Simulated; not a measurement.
# S2KCr, a composed functional: a self-consistent calculation at fixed positions

Program: an electronic-structure code (development build), plane waves with its own PAW datasets. The cell matches entry 1538538 of the Crystallography Open Database, at 0.980 times its volume per atom.

## Input

Lengths are in Å, energies in eV and positions fractional. Keys for the starting density, mixing and convergence are left out.

```yaml
crystal:
  lattice:
    - [1.79670585, 1.03733194, 7.00539483]
    - [-1.79670585, 1.03733194, 7.00539483]
    - [0.0, -2.07465396, 7.00539483]
  atoms:
    - { symbol: S, position: [0.276, 0.276, 0.276] }
    - { symbol: S, position: [0.724, 0.724, 0.724] }
    - { symbol: K, position: [0.5, 0.5, 0.5] }
    - { symbol: Cr, position: [0.0, 0.0, 0.0], spin: 3.0 }
kpoints:
  mp_grid: { grid: [4, 4, 4], shift: [0, 0, 0] }
magnetization:
  spin_polarized: true
scf:
  occupations: { method: fermi_dirac }
hamiltonian:
  pseudopotentials: { kind: paw }
  xc: { exchange: pbe, correlation: pbe, exx: { coeff: 0.293 } }
basis:
  ecutwfc: 420
```

## Result

The hybrid ran on the mesh above. Its free energy and density were then corrected to a 6×6×6 mesh, by adding the change that a PBE run showed between the two meshes.

- Free energy: -6726.5068 eV per cell, -1681.6267 eV per atom (its zero depends on the PAW datasets)
- Valence electrons: 35
- k-points at the start of the run: 13
- Spin: collinear
- Total spin moment of the cell: about 3.0 μB

Electrons near each atom are the smooth valence density's integral over a sphere (radii in Å: S 1.32, K 1.40, Cr 1.40). The spheres may overlap, only waves up to 11 Å⁻¹ are summed, and the values aren't ionic charges. The spin moments are the program's own, from other spheres that don't overlap.

| Atom | Electrons | Spin moment, μB |
|---|---|---|
| S 1 | 5.51 | -0.08 |
| S 2 | 5.51 | -0.08 |
| K 3 | 7.89 | 0.00 |
| Cr 4 | 13.40 | 2.85 |

Long-wave Fourier components of the smooth valence density, as its integral over the cell times exp(-iG·r), in electrons:

| h k l | d, Å | Re | Im |
|---|---|---|---|
| 1 1 1 | 7.005 | 9.91 | 0.00 |
| 2 2 2 | 3.503 | 12.0 | 0.00 |
| 0 1 0 | 3.078 | 3.38 | 0.00 |
| 1 0 0 | 3.078 | 3.38 | 0.00 |
| 0 0 1 | 3.078 | 3.38 | 0.00 |
| 0 1 1 | 2.984 | 9.24 | 0.00 |
| 1 0 1 | 2.984 | 9.24 | 0.00 |
| 1 1 0 | 2.984 | 9.24 | 0.00 |
| 1 2 1 | 2.678 | 16.6 | 0.00 |
| 2 1 1 | 2.678 | 16.6 | 0.00 |
| 1 1 2 | 2.678 | 16.6 | 0.00 |
| 1 2 2 | 2.501 | 1.38 | 0.00 |
| 2 1 2 | 2.501 | 1.38 | 0.00 |
| 2 2 1 | 2.501 | 1.38 | 0.00 |

This state isn't known to be the ground state.
